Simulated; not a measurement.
# NiKCs2F6, HSE06: a self-consistent calculation at fixed positions

Program: an electronic-structure code (development build), plane waves with its own PAW datasets. The cell is a known structure type with other elements put in, at an estimated volume. It was generated, and needn't be a real material.

## Input

Lengths are in Å, energies in eV and positions fractional. Keys for the starting density, mixing and convergence are left out.

```yaml
crystal:
  lattice:
    - [0.0, 4.542737, 4.542737]
    - [4.542737, 0.0, 4.542737]
    - [4.542737, 4.542737, 0.0]
  atoms:
    - { symbol: Ni, position: [0.0, 0.0, 0.0] }
    - { symbol: K, position: [0.5, 0.5, 0.5] }
    - { symbol: Cs, position: [0.25, 0.25, 0.25] }
    - { symbol: Cs, position: [0.75, 0.75, 0.75] }
    - { symbol: F, position: [0.213, 0.213, 0.787] }
    - { symbol: F, position: [0.787, 0.787, 0.213] }
    - { symbol: F, position: [0.787, 0.213, 0.213] }
    - { symbol: F, position: [0.213, 0.787, 0.787] }
    - { symbol: F, position: [0.213, 0.787, 0.213] }
    - { symbol: F, position: [0.787, 0.213, 0.787] }
kpoints:
  mp_grid: { grid: [2, 2, 2], shift: [0, 0, 0] }
magnetization:
  spin_polarized: false
scf:
  occupations: { method: fermi_dirac }
hamiltonian:
  pseudopotentials: { kind: paw }
  xc: hse06
basis:
  ecutwfc: 420
```

## Result

The hybrid ran on the mesh above. Its free energy and density were then corrected to a 4×4×4 mesh, by adding the change that a PBE run showed between the two meshes.

- Free energy: -23583.4506 eV per cell, -2358.3451 eV per atom (its zero depends on the PAW datasets)
- Valence electrons: 87
- k-points at the start of the run: 3
- Spin: not polarised

Electrons near each atom are the smooth valence density's integral over a sphere (radii in Å: Ni 1.38, K 1.40, Cs 1.40, F 0.96). The spheres may overlap, only waves up to 11 Å⁻¹ are summed, and the values aren't ionic charges.

| Atom | Electrons |
|---|---|
| Ni 1 | 18.05 |
| K 2 | 7.85 |
| Cs 3 | 6.70 |
| Cs 4 | 6.70 |
| F 5 | 6.71 |
| F 6 | 6.71 |
| F 7 | 6.71 |
| F 8 | 6.71 |
| F 9 | 6.71 |
| F 10 | 6.71 |

Long-wave Fourier components of the smooth valence density, as its integral over the cell times exp(-iG·r), in electrons:

| h k l | d, Å | Re | Im |
|---|---|---|---|
| 0 0 1 | 5.245 | 17.9 | 0.00 |
| 0 1 0 | 5.245 | 17.9 | 0.00 |
| 1 0 0 | 5.245 | 17.9 | 0.00 |
| 1 1 1 | 5.245 | 17.9 | 0.00 |
| 0 1 1 | 4.543 | 25.5 | 0.00 |
| 1 0 1 | 4.543 | 25.5 | 0.00 |
| 1 1 0 | 4.543 | 25.5 | 0.00 |
| 1 2 1 | 3.212 | 16.8 | 0.00 |
| 2 1 1 | 3.212 | 16.8 | 0.00 |
| 0 1 -1 | 3.212 | 16.8 | 0.00 |
| 1 0 -1 | 3.212 | 16.8 | 0.00 |
| 1 1 2 | 3.212 | 16.8 | 0.00 |
| 1 -1 0 | 3.212 | 16.8 | 0.00 |
| 0 1 2 | 2.739 | 6.14 | 0.00 |

This state isn't known to be the ground state.
